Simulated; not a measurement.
# Hf2Ti2O6, PBE: a self-consistent calculation at fixed positions

Program: an electronic-structure code (development build), plane waves with its own PAW datasets. The cell is a known structure type with other elements put in, at an estimated volume. It was generated, and needn't be a real material.

## Input

Lengths are in Å, energies in eV and positions fractional. Keys for the starting density, mixing and convergence are left out.

```yaml
crystal:
  lattice:
    - [2.459115, -1.713589, -4.388131]
    - [0.0, 2.997262, -4.388131]
    - [3.282665, 1.713589, 4.388131]
  atoms:
    - { symbol: Hf, position: [0.353, 0.353, 0.059] }
    - { symbol: Hf, position: [0.647, 0.647, 0.941] }
    - { symbol: Ti, position: [0.142, 0.142, 0.426] }
    - { symbol: Ti, position: [0.858, 0.858, 0.574] }
    - { symbol: O, position: [0.555, 0.945, 0.75] }
    - { symbol: O, position: [0.25, 0.555, 0.75] }
    - { symbol: O, position: [0.945, 0.25, 0.75] }
    - { symbol: O, position: [0.445, 0.055, 0.25] }
    - { symbol: O, position: [0.75, 0.445, 0.25] }
    - { symbol: O, position: [0.055, 0.75, 0.25] }
kpoints:
  mp_grid: { grid: [4, 4, 4], shift: [0.0, 0.0, 0.0] }
magnetization:
  spin_polarized: false
scf:
  occupations: { method: gaussian, width: 0.0178 }
  lower_state_search: "off"
hamiltonian:
  pseudopotentials: { kind: paw }
  xc: pbe
basis:
  ecutwfc: 420
```

## Result

- Free energy: -39859.9762 eV per cell, -3985.9976 eV per atom (its zero depends on the PAW datasets)
- Energy extrapolated to zero smearing: -39859.9753 eV per cell
- Valence electrons: 112
- k-points at the start of the run: 14
- Spin: not polarised

Electrons near each atom are the smooth valence density's integral over a sphere (radii in Å: Hf 1.40, Ti 1.40, O 0.95). The spheres may overlap, only waves up to 11 Å⁻¹ are summed, and the values aren't ionic charges.

| Atom | Electrons |
|---|---|
| Hf 1 | 24.40 |
| Hf 2 | 24.40 |
| Ti 3 | 11.21 |
| Ti 4 | 11.21 |
| O 5 | 5.77 |
| O 6 | 5.77 |
| O 7 | 5.77 |
| O 8 | 5.77 |
| O 9 | 5.77 |
| O 10 | 5.77 |

Long-wave Fourier components of the smooth valence density, as its integral over the cell times exp(-iG·r), in electrons:

| h k l | d, Å | Re | Im |
|---|---|---|---|
| 0 0 1 | 4.853 | 23.4 | 0.00 |
| 1 0 0 | 4.388 | -13.8 | 0.00 |
| 1 1 -1 | 4.388 | -13.8 | 0.00 |
| 0 1 0 | 4.388 | -13.8 | 0.00 |
| 1 0 -1 | 3.890 | -17.9 | 0.00 |
| 1 1 0 | 3.890 | -17.9 | 0.00 |
| 0 1 -1 | 3.890 | -17.9 | 0.00 |
| 0 1 1 | 2.855 | -38.5 | 0.00 |
| 1 0 1 | 2.855 | -38.5 | 0.00 |
| 1 1 -2 | 2.855 | -38.5 | 0.00 |
| 2 1 -1 | 2.657 | 33.2 | 0.00 |
| 1 -1 0 | 2.657 | 33.2 | 0.00 |
| 1 2 -1 | 2.657 | 33.2 | 0.00 |
| 1 0 -2 | 2.461 | -0.22 | 0.00 |

This state isn't known to be the ground state.
